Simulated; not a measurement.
# InSiTe3, PBE: a self-consistent calculation at fixed positions

Program: an electronic-structure code (development build), plane waves with its own PAW datasets. The cell is strained, with displaced atoms. It was generated, and needn't be a real material.

## Input

Lengths are in Å, energies in eV and positions fractional. Keys for the starting density, mixing and convergence are left out.

```yaml
crystal:
  lattice:
    - [3.342594, 5.934486, -0.05303]
    - [-3.437592, 5.989334, 0.019837]
    - [-0.073477, -0.019325, 6.979712]
  atoms:
    - { symbol: In, position: [0.353661, 0.323706, 0.499055] }
    - { symbol: Si, position: [0.02394, 0.957368, 0.378605] }
    - { symbol: Te, position: [0.022575, 0.622176, 0.221113] }
    - { symbol: Te, position: [0.351611, 0.018201, 0.277155] }
    - { symbol: Te, position: [0.648332, 0.307254, 0.270285] }
kpoints:
  mp_grid: { grid: [3, 3, 3], shift: [0.0, 0.0, 0.5] }
magnetization:
  spin_polarized: false
scf:
  occupations: { method: fermi_dirac }
  lower_state_search: "off"
hamiltonian:
  pseudopotentials: { kind: paw }
  xc: pbe
basis:
  ecutwfc: 420
```

## Result

- Free energy: -27171.1223 eV per cell, -5434.2245 eV per atom (its zero depends on the PAW datasets)
- Energy extrapolated to zero smearing: -27171.0364 eV per cell
- Valence electrons: 65
- k-points at the start of the run: 14
- Spin: not polarised

Electrons near each atom are the smooth valence density's integral over a sphere (radii in Å: In 1.40, Si 1.40, Te 1.40). The spheres may overlap, only waves up to 11 Å⁻¹ are summed, and the values aren't ionic charges.

| Atom | Electrons |
|---|---|
| In 1 | 11.59 |
| Si 2 | 3.12 |
| Te 3 | 14.05 |
| Te 4 | 14.11 |
| Te 5 | 14.16 |

Long-wave Fourier components of the smooth valence density, as the integral over the cell of the density times exp(-iG·r), in electrons:

| h k l | d, Å | Re | Im |
|---|---|---|---|
| 0 0 1 | 6.978 | -15.4 | -44.5 |
| 1 1 0 | 5.961 | -6.66 | 14.7 |
| 0 1 0 | 5.934 | -3.29 | -13.9 |
| 1 0 0 | 5.852 | -6.62 | -11.0 |
| 0 1 1 | 4.556 | -4.28 | 11.2 |
| 1 1 -1 | 4.546 | -2.92 | -8.69 |
| 1 0 -1 | 4.532 | 10.7 | 7.11 |
| 1 1 1 | 4.520 | 5.70 | -3.63 |
| 0 1 -1 | 4.486 | 3.85 | 12.1 |
| 1 0 1 | 4.438 | 6.87 | 9.16 |
| 0 0 2 | 3.489 | -21.5 | 4.21 |
| 1 2 0 | 3.453 | -0.18 | -27.2 |
| 2 1 0 | 3.405 | -5.63 | 23.9 |
| 1 -1 0 | 3.389 | -9.69 | -25.8 |

This state isn't known to be the ground state.
